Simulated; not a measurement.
# Cu4Cl4O2, PBE: a self-consistent calculation at fixed positions

Program: an electronic-structure code (development build), plane waves with its own PAW datasets. The cell matches entry 9004694 of the Crystallography Open Database, at 1.021 times its volume per atom.

## Input

Lengths are in Å, energies in eV and positions fractional. Keys for the starting density, mixing and convergence are left out.

```yaml
crystal:
  lattice:
    - [0.0, 4.83171594, 4.88362332]
    - [3.7604403, 0.0, 4.88362332]
    - [3.7604403, 4.83171594, 0.0]
  atoms:
    - { symbol: Cu, position: [0.5, 0.5, 0.5], spin: 1.0 }
    - { symbol: Cu, position: [0.5, 0.5, 0.0], spin: 1.0 }
    - { symbol: Cu, position: [0.0, 0.5, 0.5], spin: -1.0 }
    - { symbol: Cu, position: [0.5, 0.0, 0.5], spin: -1.0 }
    - { symbol: Cl, position: [0.32431, 0.32431, 0.92569] }
    - { symbol: Cl, position: [0.92569, 0.92569, 0.32431] }
    - { symbol: Cl, position: [0.67569, 0.67569, 0.07431] }
    - { symbol: Cl, position: [0.07431, 0.07431, 0.67569] }
    - { symbol: O, position: [0.625, 0.625, 0.625] }
    - { symbol: O, position: [0.375, 0.375, 0.375] }
kpoints:
  mp_grid: { grid: [4, 4, 4], shift: [0.5, 0.5, 0.0] }
magnetization:
  spin_polarized: true
scf:
  occupations: { method: fermi_dirac, width: 0.0222 }
hamiltonian:
  pseudopotentials: { kind: paw }
  xc: pbe
basis:
  ecutwfc: 420
```

## Result

- Free energy: -31953.7767 eV per cell, -3195.3777 eV per atom (its zero depends on the PAW datasets)
- Energy extrapolated to zero smearing: -31953.7763 eV per cell
- Valence electrons: 116
- k-points at the start of the run: 22
- Spin: collinear
- Total spin moment of the cell: about 0.0 μB

Electrons near each atom are the smooth valence density's integral over a sphere (radii in Å: Cu 1.40, Cl 1.28, O 0.95). The spheres may overlap, only waves up to 11 Å⁻¹ are summed, and the values aren't ionic charges. The spin moments are the program's own, from other spheres that don't overlap.

| Atom | Electrons | Spin moment, μB |
|---|---|---|
| Cu 1 | 18.70 | 0.44 |
| Cu 2 | 18.70 | 0.44 |
| Cu 3 | 18.70 | -0.44 |
| Cu 4 | 18.70 | -0.44 |
| Cl 5 | 6.22 | 0.14 |
| Cl 6 | 6.22 | -0.14 |
| Cl 7 | 6.22 | 0.14 |
| Cl 8 | 6.22 | -0.14 |
| O 9 | 5.65 | 0.00 |
| O 10 | 5.65 | 0.00 |

Long-wave Fourier components of the smooth valence density, as the integral over the cell of the density times exp(-iG·r), in electrons:

| h k l | d, Å | Re | Im |
|---|---|---|---|
| 0 0 1 | 5.072 | -36.7 | 0.00 |
| 0 1 0 | 5.072 | -36.7 | 0.00 |
| 1 0 0 | 5.072 | -36.7 | 0.00 |
| 1 1 1 | 5.072 | 36.7 | 0.00 |
| 0 1 -1 | 3.435 | -3.78 | 0.00 |
| 2 1 1 | 3.435 | 3.78 | 0.00 |
| 1 0 -1 | 2.979 | -2.32 | 0.00 |
| 1 2 1 | 2.979 | 2.32 | 0.00 |
| 1 1 2 | 2.968 | -22.5 | 0.00 |
| 1 -1 0 | 2.968 | 22.5 | 0.00 |
| 1 1 -1 | 2.854 | 14.8 | 0.00 |
| 1 2 0 | 2.854 | -14.8 | 0.00 |
| 2 1 0 | 2.854 | -14.8 | 0.00 |
| 2 2 1 | 2.854 | -14.8 | 0.00 |

This state isn't known to be the ground state.
